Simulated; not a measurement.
# YBaFe2O5, r2SCAN: a self-consistent calculation at fixed positions

Program: an electronic-structure code (development build), plane waves with its own PAW datasets. The cell is a slab in vacuum. It was generated, and needn't be a real material.

## Input

Lengths are in Å, energies in eV and positions fractional. Keys for the starting density, mixing and convergence are left out.

```yaml
crystal:
  lattice:
    - [7.612255, 0.0, 0.0]
    - [-0.010629, 3.949597, 0.0]
    - [0.0, 0.0, 19.10933062]
  atoms:
    - { symbol: "Y", position: [0.505887, 0.996732, 0.55312808] }
    - { symbol: Ba, position: [0.998347, 0.010655, 0.55519112] }
    - { symbol: Fe, position: [0.257327, 0.49575, 0.44960346], spin: 4.0 }
    - { symbol: Fe, position: [0.731862, 0.505595, 0.44480888], spin: -4.0 }
    - { symbol: O, position: [0.001059, 0.510054, 0.44840845] }
    - { symbol: O, position: [0.317196, 0.492897, 0.55242754] }
    - { symbol: O, position: [0.679347, 0.508483, 0.55105558] }
    - { symbol: O, position: [0.319172, 0.004038, 0.44664763] }
    - { symbol: O, position: [0.697028, 0.002296, 0.44645028] }
kpoints:
  mp_grid: { grid: [3, 5, 1], shift: [0.0, 0.0, 0.0] }
magnetization:
  spin_polarized: true
scf:
  occupations: { method: fermi_dirac }
hamiltonian:
  pseudopotentials: { kind: paw }
  xc: r2scan
efield:
  axis: 3
  dipole_correction: true
basis:
  ecutwfc: 500
```

## Result

- Free energy: -21642.9781 eV per cell, -2404.7753 eV per atom (its zero depends on the PAW datasets)
- Energy extrapolated to zero smearing: -21642.9077 eV per cell
- Valence electrons: 83
- k-points at the start of the run: 8
- Spin: collinear
- Total spin moment of the cell: about 0.4 μB

Electrons near each atom are the smooth valence density's integral over a sphere (radii in Å: Y 1.40, Ba 1.40, Fe 1.40, O 0.95). The spheres may overlap, only waves up to 11 Å⁻¹ are summed, and the values aren't ionic charges. The spin moments are the program's own, from other spheres that don't overlap.

| Atom | Electrons | Spin moment, μB |
|---|---|---|
| Y 1 | 8.73 | 0.00 |
| Ba 2 | 7.30 | 0.00 |
| Fe 3 | 15.44 | 3.60 |
| Fe 4 | 15.38 | -3.46 |
| O 5 | 5.61 | 0.11 |
| O 6 | 5.64 | 0.14 |
| O 7 | 5.65 | -0.09 |
| O 8 | 5.62 | 0.24 |
| O 9 | 5.64 | -0.19 |

Long-wave Fourier components of the smooth valence density, as the integral over the cell of the density times exp(-iG·r), in electrons:

| h k l | d, Å | Re | Im |
|---|---|---|---|
| 0 0 1 | 19.109 | -77.4 | -5.65 |
| 0 0 2 | 9.555 | 62.0 | 11.0 |
| 1 0 0 | 7.612 | -7.09 | 0.51 |
| 1 0 1 | 7.072 | 7.09 | -1.96 |
| 1 0 -1 | 7.072 | 6.32 | 1.28 |
| 0 0 3 | 6.370 | -40.4 | -15.3 |
| 1 0 2 | 5.954 | -6.22 | 3.00 |
| 1 0 -2 | 5.954 | -4.96 | -3.22 |
| 1 0 3 | 4.885 | 4.48 | -3.62 |
| 1 0 -3 | 4.885 | 3.25 | 5.03 |
| 0 0 4 | 4.777 | 16.6 | 17.9 |
| 1 0 4 | 4.046 | -2.05 | 3.83 |
| 1 0 -4 | 4.046 | -1.45 | -6.37 |
| 0 1 0 | 3.950 | -18.8 | 0.07 |

This state isn't known to be the ground state.
